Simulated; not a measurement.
# Ag2Li4Pb2, PBE: a self-consistent calculation at fixed positions

Program: an electronic-structure code (development build), plane waves with its own PAW datasets. The cell is a slab in vacuum. It was generated, and needn't be a real material.

## Input

Lengths are in Å, energies in eV and positions fractional. Keys for the starting density, mixing and convergence are left out.

```yaml
crystal:
  lattice:
    - [4.770096, 0.0, 0.0]
    - [2.401466, 4.156711, 0.0]
    - [0.0, 0.0, 23.93844082]
  atoms:
    - { symbol: Ag, position: [0.037948, 0.053877, 0.47556022] }
    - { symbol: Ag, position: [0.34415, 0.385102, 0.64492257] }
    - { symbol: Li, position: [0.389802, 0.368025, 0.40006774] }
    - { symbol: Li, position: [0.729389, 0.726489, 0.56575781] }
    - { symbol: Pb, position: [0.009153, 0.056943, 0.35507743] }
    - { symbol: Pb, position: [0.353327, 0.392103, 0.51617633] }
    - { symbol: Li, position: [0.687365, 0.719771, 0.44000029] }
    - { symbol: Li, position: [0.041766, 0.045875, 0.60343944] }
kpoints:
  mp_grid: { grid: [4, 4, 1], shift: [0.0, 0.5, 0.0] }
magnetization:
  spin_polarized: false
scf:
  occupations: { method: fermi_dirac, width: 0.0314 }
  lower_state_search: "off"
hamiltonian:
  pseudopotentials: { kind: paw }
  xc: pbe
efield:
  axis: 3
  dipole_correction: true
basis:
  ecutwfc: 420
```

## Result

- Free energy: -39812.3015 eV per cell, -4976.5377 eV per atom (its zero depends on the PAW datasets)
- Energy extrapolated to zero smearing: -39812.2922 eV per cell
- Valence electrons: 78
- k-points at the start of the run: 8
- Spin: not polarised

Electrons near each atom are the smooth valence density's integral over a sphere (radii in Å: Ag 1.40, Li 1.40, Pb 1.40). The spheres may overlap, only waves up to 11 Å⁻¹ are summed, and the values aren't ionic charges.

| Atom | Electrons |
|---|---|
| Ag 1 | 18.07 |
| Ag 2 | 17.91 |
| Li 3 | 2.65 |
| Li 4 | 2.53 |
| Pb 5 | 11.96 |
| Pb 6 | 12.08 |
| Li 7 | 2.57 |
| Li 8 | 2.48 |

Long-wave Fourier components of the smooth valence density, as the integral over the cell of the density times exp(-iG·r), in electrons:

| h k l | d, Å | Re | Im |
|---|---|---|---|
| 0 0 1 | 23.938 | -62.7 | 2.63 |
| 0 0 2 | 11.969 | 28.5 | -2.21 |
| 0 0 3 | 7.979 | -0.35 | -2.03 |
| 0 0 4 | 5.985 | -4.68 | 7.90 |
| 0 0 5 | 4.788 | -10.1 | -11.6 |
| 0 1 0 | 4.157 | 4.31 | -22.6 |
| 1 1 0 | 4.144 | 17.4 | 11.9 |
| 1 0 0 | 4.130 | 9.37 | -22.3 |
| 0 1 1 | 4.095 | -0.53 | 0.10 |
| 0 1 -1 | 4.095 | -9.35 | 34.1 |
| 1 1 1 | 4.084 | -29.8 | -17.2 |
| 1 1 -1 | 4.084 | 0.99 | 2.11 |
| 1 0 1 | 4.070 | 0.39 | 2.34 |
| 1 0 -1 | 4.070 | -17.7 | 31.6 |

This state isn't known to be the ground state.
